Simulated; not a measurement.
# Zr4Al2S2, BLYP: a self-consistent calculation at fixed positions

Program: an electronic-structure code (development build), plane waves with its own PAW datasets. The cell is a known structure type with other elements put in, at an estimated volume. It was generated, and needn't be a real material.

## Input

Lengths are in Å, energies in eV and positions fractional. Keys for the starting density, mixing and convergence are left out.

```yaml
crystal:
  lattice:
    - [1.744886, 3.022228, 0.0]
    - [-1.744886, 3.022228, 0.0]
    - [0.0, 0.0, 12.444384]
  atoms:
    - { symbol: Zr, position: [0.33333, 0.33334, 0.099] }
    - { symbol: Zr, position: [0.66666, 0.66667, 0.599] }
    - { symbol: Zr, position: [0.33333, 0.33334, 0.401] }
    - { symbol: Zr, position: [0.66667, 0.66667, 0.901] }
    - { symbol: Al, position: [0.0, 0.0, 0.0] }
    - { symbol: Al, position: [0.0, 0.0, 0.5] }
    - { symbol: S, position: [0.66667, 0.66666, 0.25] }
    - { symbol: S, position: [0.33334, 0.33333, 0.75] }
kpoints:
  mp_grid: { grid: [6, 6, 2], shift: [0.0, 0.0, 0.0] }
magnetization:
  spin_polarized: false
scf:
  occupations: { method: fermi_dirac }
  lower_state_search: "off"
hamiltonian:
  pseudopotentials: { kind: paw }
  xc: blyp
basis:
  ecutwfc: 420
```

## Result

- Free energy: -19678.1451 eV per cell, -2459.7681 eV per atom (its zero depends on the PAW datasets)
- Energy extrapolated to zero smearing: -19678.0740 eV per cell
- Valence electrons: 66
- k-points at the start of the run: 14
- Spin: not polarised

Electrons near each atom are the smooth valence density's integral over a sphere (radii in Å: Zr 1.40, Al 1.40, S 1.32). The spheres may overlap, only waves up to 11 Å⁻¹ are summed, and the values aren't ionic charges.

| Atom | Electrons |
|---|---|
| Zr 1 | 10.52 |
| Zr 2 | 10.52 |
| Zr 3 | 10.52 |
| Zr 4 | 10.52 |
| Al 5 | 3.62 |
| Al 6 | 3.62 |
| S 7 | 5.45 |
| S 8 | 5.45 |

Long-wave Fourier components of the smooth valence density, as its integral over the cell times exp(-iG·r), in electrons:

| h k l | d, Å | Re | Im |
|---|---|---|---|
| 0 0 2 | 6.222 | 7.37 | 0.00 |
| 0 0 4 | 3.111 | -12.5 | 0.00 |
| 0 1 0 | 3.022 | -13.4 | 0.00 |
| 1 0 0 | 3.022 | -13.4 | 0.00 |
| 1 1 0 | 3.022 | -13.4 | 0.00 |
| 1 1 1 | 2.937 | 7.29 | 0.00 |
| 1 1 -1 | 2.937 | -7.29 | 0.00 |
| 0 1 1 | 2.937 | -7.29 | 0.00 |
| 0 1 -1 | 2.937 | 7.29 | 0.00 |
| 1 0 1 | 2.937 | -7.29 | 0.00 |
| 1 0 -1 | 2.937 | 7.29 | 0.00 |
| 0 1 2 | 2.719 | -0.48 | 0.00 |
| 0 1 -2 | 2.719 | -0.48 | 0.00 |
| 1 0 2 | 2.719 | -0.48 | 0.00 |

This state isn't known to be the ground state.
